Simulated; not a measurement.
# SnNi2Cu, r2SCAN +U with spin-orbit coupling: a self-consistent calculation at fixed positions

Program: an electronic-structure code (development build), plane waves with its own PAW datasets. The cell is strained, with displaced atoms. It was generated, and needn't be a real material.

## Input

Lengths are in Å, energies in eV and positions fractional. Keys for the starting density, mixing and convergence are left out.

```yaml
crystal:
  lattice:
    - [0.015728, 2.956614, 2.963701]
    - [2.984308, -0.013942, 2.99337]
    - [2.960641, 2.962616, 0.009725]
  atoms:
    - { symbol: Sn, position: [0.559576, 0.491797, 0.439148] }
    - { symbol: Ni, position: [0.206199, 0.266185, 0.307514], spin: 2, spin_axis: [0.70687, 0.70734, 0.00232] }
    - { symbol: Ni, position: [0.736369, 0.75675, 0.767977], spin: 2, spin_axis: [0.70687, 0.70734, 0.00232] }
    - { symbol: Cu, position: [0.002728, 0.055762, 0.953837], spin: 1, spin_axis: [0.70687, 0.70734, 0.00232] }
kpoints:
  mp_grid: { grid: [5, 5, 5], shift: [0.5, 0.0, 0.5] }
magnetization:
  noncollinear: true
  spin_orbit: true
scf:
  occupations: { method: fermi_dirac }
hamiltonian:
  pseudopotentials: { kind: paw_fr }
  xc: r2scan
  hubbard:
    projectors: all-electron-ortho-atomic
    sites:
      - { species: Cu, l: d, u: 3.67, j: 0.78 }
      - { species: Ni, l: d, u: 4.93, j: 0.82 }
basis:
  ecutwfc: 500
```

## Result

- Free energy: -24341.0550 eV per cell, -6085.2638 eV per atom (its zero depends on the PAW datasets)
- Energy extrapolated to zero smearing: -24341.0221 eV per cell
- Valence electrons: 69
- k-points at the start of the run: 125
- Spin: spinor wavefunctions, with every site's spin moment under 0.01 μB

Electrons near each atom are the smooth valence density's integral over a sphere (radii in Å: Sn 1.40, Ni 1.38, Cu 1.40). The spheres may overlap, only waves up to 11 Å⁻¹ are summed, and the values aren't ionic charges.

| Atom | Electrons |
|---|---|
| Sn 1 | 12.64 |
| Ni 2 | 18.11 |
| Ni 3 | 18.01 |
| Cu 4 | 18.89 |

Eigenvalues of the Hubbard occupation matrices (spin and orbital together):

- Ni 2 3d: 0.90 0.90 0.91 0.91 0.91 0.91 0.93 0.93 0.93 0.93
- Ni 3 3d: 0.90 0.90 0.91 0.91 0.91 0.91 0.93 0.93 0.93 0.93
- Cu 4 3d: 0.97 0.97 0.98 0.98 0.98 0.98 0.98 0.98 0.98 0.98

Long-wave Fourier components of the smooth valence density, as the integral over the cell of the density times exp(-iG·r), in electrons:

| h k l | d, Å | Re | Im |
|---|---|---|---|
| 0 1 0 | 3.453 | 4.57 | -5.73 |
| 1 1 1 | 3.432 | 8.07 | -1.96 |
| 0 0 1 | 3.417 | 2.89 | 1.89 |
| 1 0 0 | 3.408 | 9.75 | 3.54 |
| 1 1 0 | 2.973 | -5.90 | -10.8 |
| 1 0 1 | 2.966 | -5.22 | 5.56 |
| 0 1 1 | 2.964 | -3.89 | 10.8 |
| 1 2 1 | 2.113 | 38.0 | -8.71 |
| 0 1 -1 | 2.107 | 36.4 | -5.29 |
| 1 -1 0 | 2.100 | 37.3 | 7.05 |
| 1 1 2 | 2.094 | 36.7 | -2.87 |
| 2 1 1 | 2.093 | 38.9 | -1.68 |
| 1 0 -1 | 2.086 | 34.7 | 1.34 |
| 1 2 0 | 1.802 | 2.85 | -5.67 |

This state isn't known to be the ground state.
